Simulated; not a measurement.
# Cu2Ti4S8, r2SCAN: a self-consistent calculation at fixed positions

Program: an electronic-structure code (development build), plane waves with its own PAW datasets. The cell is a slab in vacuum. It was generated, and needn't be a real material.

## Input

Lengths are in Å, energies in eV and positions fractional. Keys for the starting density, mixing and convergence are left out.

```yaml
crystal:
  lattice:
    - [7.560703, 0.0, 0.0]
    - [4.09085, -6.191134, 0.0]
    - [0.0, 0.0, 21.50303029]
  atoms:
    - { symbol: Cu, position: [0.302035, 0.283323, 0.50384872] }
    - { symbol: Cu, position: [0.982366, 0.942613, 0.44058877] }
    - { symbol: Ti, position: [0.841521, 0.779797, 0.60297613] }
    - { symbol: Ti, position: [0.650242, 0.62552, 0.46971973] }
    - { symbol: Ti, position: [0.327499, 0.766907, 0.60047248] }
    - { symbol: Ti, position: [0.824159, 0.266801, 0.60470688] }
    - { symbol: S, position: [0.505395, 0.442482, 0.54591267] }
    - { symbol: S, position: [0.976207, 0.943954, 0.54298812] }
    - { symbol: S, position: [0.975511, 0.441494, 0.53503537] }
    - { symbol: S, position: [0.778696, 0.317685, 0.40023777] }
    - { symbol: S, position: [0.307777, 0.292469, 0.39529312] }
    - { symbol: S, position: [0.765329, 0.797279, 0.40745011] }
    - { symbol: S, position: [0.489316, 0.959174, 0.54217111] }
    - { symbol: S, position: [0.328763, 0.791412, 0.40671974] }
kpoints:
  mp_grid: { grid: [3, 3, 1], shift: [0.0, 0.5, 0.0] }
magnetization:
  spin_polarized: false
scf:
  occupations: { method: methfessel_paxton, width: 0.0617 }
  lower_state_search: "off"
hamiltonian:
  pseudopotentials: { kind: paw }
  xc: r2scan
efield:
  axis: 3
  dipole_correction: true
basis:
  ecutwfc: 500
```

## Result

- Free energy: -30526.8675 eV per cell, -2180.4905 eV per atom (its zero depends on the PAW datasets)
- Energy extrapolated to zero smearing: -30526.8685 eV per cell
- Valence electrons: 134
- k-points at the start of the run: 5
- Spin: not polarised

Electrons near each atom are the smooth valence density's integral over a sphere (radii in Å: Cu 1.40, Ti 1.40, S 1.32). The spheres may overlap, only waves up to 11 Å⁻¹ are summed, and the values aren't ionic charges.

| Atom | Electrons |
|---|---|
| Cu 1 | 18.74 |
| Cu 2 | 18.46 |
| Ti 3 | 10.58 |
| Ti 4 | 10.89 |
| Ti 5 | 10.61 |
| Ti 6 | 10.65 |
| S 7 | 5.42 |
| S 8 | 5.51 |
| S 9 | 5.43 |
| S 10 | 5.06 |
| S 11 | 4.88 |
| S 12 | 5.12 |
| S 13 | 5.39 |
| S 14 | 5.09 |

Long-wave Fourier components of the smooth valence density, as its integral over the cell times exp(-iG·r), in electrons:

| h k l | d, Å | Re | Im |
|---|---|---|---|
| 0 0 1 | 21.503 | -119 | 4.99 |
| 0 0 2 | 10.752 | 79.1 | -6.71 |
| 0 0 3 | 7.168 | -32.7 | 4.00 |
| 1 1 0 | 6.596 | 7.93 | 1.00 |
| 1 0 0 | 6.308 | 8.32 | 4.58 |
| 1 1 1 | 6.306 | -2.50 | -0.61 |
| 1 1 -1 | 6.306 | -7.37 | -2.82 |
| 0 1 0 | 6.191 | 7.03 | 6.09 |
| 1 0 1 | 6.053 | -9.43 | -2.94 |
| 1 0 -1 | 6.053 | -3.88 | -1.41 |
| 0 1 1 | 5.949 | -7.91 | -6.71 |
| 0 1 -1 | 5.949 | -3.76 | -0.90 |
| 1 1 2 | 5.622 | -6.59 | 3.44 |
| 1 1 -2 | 5.622 | 0.85 | 3.41 |

This state isn't known to be the ground state.
